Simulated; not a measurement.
# Ba2ReO6Ag, a composed functional: a self-consistent calculation at fixed positions

Program: an electronic-structure code (development build), plane waves with its own PAW datasets. The cell is a known structure type with other elements put in, at an estimated volume. It was generated, and needn't be a real material.

## Input

Lengths are in Å, energies in eV and positions fractional. Keys for the starting density, mixing and convergence are left out.

```yaml
crystal:
  lattice:
    - [0.0, 4.067365, 4.067365]
    - [4.067365, 0.0, 4.067365]
    - [4.067365, 4.067365, 0.0]
  atoms:
    - { symbol: Ba, position: [0.25, 0.25, 0.25] }
    - { symbol: Ba, position: [0.75, 0.75, 0.75] }
    - { symbol: Re, position: [0.0, 0.0, 0.0] }
    - { symbol: O, position: [0.7575, 0.2425, 0.2425] }
    - { symbol: O, position: [0.2425, 0.7575, 0.2425] }
    - { symbol: O, position: [0.2425, 0.7575, 0.7575] }
    - { symbol: O, position: [0.7575, 0.2425, 0.7575] }
    - { symbol: O, position: [0.2425, 0.2425, 0.7575] }
    - { symbol: O, position: [0.7575, 0.7575, 0.2425] }
    - { symbol: Ag, position: [0.5, 0.5, 0.5] }
kpoints:
  mp_grid: { grid: [2, 2, 2], shift: [0, 0, 0] }
magnetization:
  spin_polarized: false
scf:
  occupations: { method: fermi_dirac }
hamiltonian:
  pseudopotentials: { kind: paw }
  xc:
    exchange: pbe
    correlation: pbe
    exx: { coeff: 0.325, omega: 0.22 }
basis:
  ecutwfc: 420
```

## Result

The hybrid ran on the mesh above. Its free energy and density were then corrected to a 4×4×4 mesh, by adding the change that a PBE run showed between the two meshes.

- Free energy: -33779.7652 eV per cell, -3377.9765 eV per atom (its zero depends on the PAW datasets)
- Valence electrons: 90
- k-points at the start of the run: 3
- Spin: not polarised

Electrons near each atom are the smooth valence density's integral over a sphere (radii in Å: Ba 1.40, Re 1.40, O 0.95, Ag 1.40). The spheres may overlap, only waves up to 11 Å⁻¹ are summed, and the values aren't ionic charges.

| Atom | Electrons |
|---|---|
| Ba 1 | 7.37 |
| Ba 2 | 7.37 |
| Re 3 | 14.12 |
| O 4 | 5.74 |
| O 5 | 5.74 |
| O 6 | 5.74 |
| O 7 | 5.74 |
| O 8 | 5.74 |
| O 9 | 5.74 |
| Ag 10 | 18.69 |

Long-wave Fourier components of the smooth valence density, as its integral over the cell times exp(-iG·r), in electrons:

| h k l | d, Å | Re | Im |
|---|---|---|---|
| 0 0 1 | 4.697 | -3.27 | 0.00 |
| 0 1 0 | 4.697 | -3.27 | 0.00 |
| 1 0 0 | 4.697 | -3.27 | 0.00 |
| 1 1 1 | 4.697 | -3.27 | 0.00 |
| 0 1 1 | 4.067 | 25.0 | 0.00 |
| 1 0 1 | 4.067 | 25.0 | 0.00 |
| 1 1 0 | 4.067 | 25.0 | 0.00 |
| 0 1 -1 | 2.876 | 17.4 | 0.00 |
| 1 0 -1 | 2.876 | 17.4 | 0.00 |
| 1 1 2 | 2.876 | 17.4 | 0.00 |
| 1 2 1 | 2.876 | 17.4 | 0.00 |
| 1 -1 0 | 2.876 | 17.4 | 0.00 |
| 2 1 1 | 2.876 | 17.4 | 0.00 |
| 0 1 2 | 2.453 | -4.99 | 0.00 |

This state isn't known to be the ground state.
